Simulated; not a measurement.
# Ti4Os4Sm4, PBE: a self-consistent calculation at fixed positions

Program: an electronic-structure code (development build), plane waves with its own PAW datasets. The cell is a known structure type with other elements put in, at an estimated volume. It was generated, and needn't be a real material.

## Input

Lengths are in Å, energies in eV and positions fractional. Keys for the starting density, mixing and convergence are left out.

```yaml
crystal:
  lattice:
    - [0.0, 3.98319437, 0.0]
    - [3.98319437, 0.0, 0.0]
    - [3.98319337, 3.98319337, -15.13789453]
  atoms:
    - { symbol: Ti, position: [0.5, 0.0, 0.0] }
    - { symbol: Ti, position: [0.5, 0.0, 0.5] }
    - { symbol: Ti, position: [0.0, 0.5, 0.0] }
    - { symbol: Ti, position: [0.0, 0.5, 0.5] }
    - { symbol: Os, position: [0.134, 0.134, 0.366] }
    - { symbol: Os, position: [0.134, 0.134, 0.866] }
    - { symbol: Os, position: [0.866, 0.866, 0.134] }
    - { symbol: Os, position: [0.866, 0.866, 0.634] }
    - { symbol: Sm, position: [0.323, 0.323, 0.177] }
    - { symbol: Sm, position: [0.323, 0.323, 0.677] }
    - { symbol: Sm, position: [0.677, 0.677, 0.323] }
    - { symbol: Sm, position: [0.677, 0.677, 0.823] }
kpoints:
  mp_grid: { grid: [5, 5, 2], shift: [0.0, 0.0, 0.5] }
magnetization:
  spin_polarized: true
scf:
  occupations: { method: methfessel_paxton, width: 0.2032 }
hamiltonian:
  pseudopotentials: { kind: paw }
  xc: pbe
basis:
  ecutwfc: 420
```

## Result

- Free energy: -88513.3435 eV per cell, -7376.1120 eV per atom (its zero depends on the PAW datasets)
- Energy extrapolated to zero smearing: -88513.3414 eV per cell
- Valence electrons: 176
- k-points at the start of the run: 15
- Spin: collinear
- Total spin moment of the cell: about 24.1 μB

Electrons near each atom are the smooth valence density's integral over a sphere (radii in Å: Ti 1.40, Os 1.40, Sm 1.40). The spheres may overlap, only waves up to 11 Å⁻¹ are summed, and the values aren't ionic charges. The spin moments are the program's own, from other spheres that don't overlap.

| Atom | Electrons | Spin moment, μB |
|---|---|---|
| Ti 1 | 10.90 | 0.47 |
| Ti 2 | 10.90 | 0.47 |
| Ti 3 | 10.90 | 0.47 |
| Ti 4 | 10.90 | 0.47 |
| Os 5 | 14.90 | -0.28 |
| Os 6 | 14.90 | -0.28 |
| Os 7 | 14.90 | -0.28 |
| Os 8 | 14.90 | -0.28 |
| Sm 9 | 13.99 | 5.40 |
| Sm 10 | 13.99 | 5.40 |
| Sm 11 | 13.99 | 5.40 |
| Sm 12 | 13.99 | 5.40 |

Long-wave Fourier components of the smooth valence density, as its integral over the cell times exp(-iG·r), in electrons:

| h k l | d, Å | Re | Im |
|---|---|---|---|
| 0 0 2 | 7.569 | 2.48 | 0.00 |
| 0 1 0 | 3.852 | 11.0 | 0.00 |
| 1 0 0 | 3.852 | 11.0 | 0.00 |
| 0 1 2 | 3.852 | 11.0 | 0.00 |
| 1 0 2 | 3.852 | 11.0 | 0.00 |
| 0 0 4 | 3.784 | -20.5 | 0.00 |
| 0 1 -2 | 3.127 | 4.60 | 0.00 |
| 1 0 -2 | 3.127 | 4.60 | 0.00 |
| 0 1 4 | 3.127 | 4.60 | 0.00 |
| 1 0 4 | 3.127 | 4.60 | 0.00 |
| 1 1 2 | 2.817 | 39.2 | 0.00 |
| 1 -1 0 | 2.817 | 39.2 | 0.00 |
| 1 1 4 | 2.640 | -47.9 | 0.00 |
| 1 1 0 | 2.640 | -47.9 | 0.00 |

This state isn't known to be the ground state. An open f shell has many self-consistent states, and a run often ends in a higher one.
